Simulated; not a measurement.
# Si2S2Hf2, PBE: a self-consistent calculation at fixed positions

Program: an electronic-structure code (development build), plane waves with its own PAW datasets. The cell is strained, with displaced atoms. It was generated, and needn't be a real material.

## Input

Lengths are in Å, energies in eV and positions fractional. Keys for the starting density, mixing and convergence are left out.

```yaml
crystal:
  lattice:
    - [3.550057, 0.005422, -0.018246]
    - [0.005422, 3.535665, -0.000543]
    - [-0.041468, -0.001234, 8.074814]
  atoms:
    - { symbol: Si, position: [0.050738, 0.042305, 0.018117] }
    - { symbol: Si, position: [0.443631, 0.564928, 0.994784] }
    - { symbol: S, position: [0.912221, 0.553022, 0.567562] }
    - { symbol: S, position: [0.386915, 0.034247, 0.395578] }
    - { symbol: Hf, position: [0.985453, 0.47245, 0.27709] }
    - { symbol: Hf, position: [0.519415, 0.001549, 0.734119] }
kpoints:
  mp_grid: { grid: [5, 5, 3], shift: [0.5, 0.5, 0.5] }
magnetization:
  spin_polarized: false
scf:
  occupations: { method: fermi_dirac }
  lower_state_search: "off"
hamiltonian:
  pseudopotentials: { kind: paw }
  xc: pbe
basis:
  ecutwfc: 420
```

## Result

- Free energy: -34522.4240 eV per cell, -5753.7373 eV per atom (its zero depends on the PAW datasets)
- Energy extrapolated to zero smearing: -34522.3920 eV per cell
- Valence electrons: 72
- k-points at the start of the run: 38
- Spin: not polarised

Electrons near each atom are the smooth valence density's integral over a sphere (radii in Å: Si 1.40, S 1.32, Hf 1.40). The spheres may overlap, only waves up to 11 Å⁻¹ are summed, and the values aren't ionic charges.

| Atom | Electrons |
|---|---|
| Si 1 | 3.77 |
| Si 2 | 3.76 |
| S 3 | 5.56 |
| S 4 | 5.61 |
| Hf 5 | 24.30 |
| Hf 6 | 23.94 |

Long-wave Fourier components of the smooth valence density, as the integral over the cell of the density times exp(-iG·r), in electrons:

| h k l | d, Å | Re | Im |
|---|---|---|---|
| 0 0 1 | 8.075 | -8.89 | -1.12 |
| 0 0 2 | 4.037 | -31.7 | 3.29 |
| 1 0 0 | 3.550 | 0.47 | 2.54 |
| 0 1 0 | 3.536 | 0.41 | -2.90 |
| 1 0 -1 | 3.262 | 0.70 | 32.5 |
| 0 1 -1 | 3.239 | 5.40 | -32.3 |
| 0 1 1 | 3.238 | -2.27 | 33.1 |
| 1 0 1 | 3.237 | -4.30 | -35.0 |
| 0 0 3 | 2.692 | 14.1 | -1.36 |
| 1 0 -2 | 2.680 | -0.87 | -8.76 |
| 0 1 -2 | 2.660 | -3.33 | 8.31 |
| 0 1 2 | 2.659 | 0.22 | -1.90 |
| 1 0 2 | 2.652 | 3.37 | 1.95 |
| 1 1 0 | 2.509 | -32.1 | -3.64 |

This state isn't known to be the ground state.
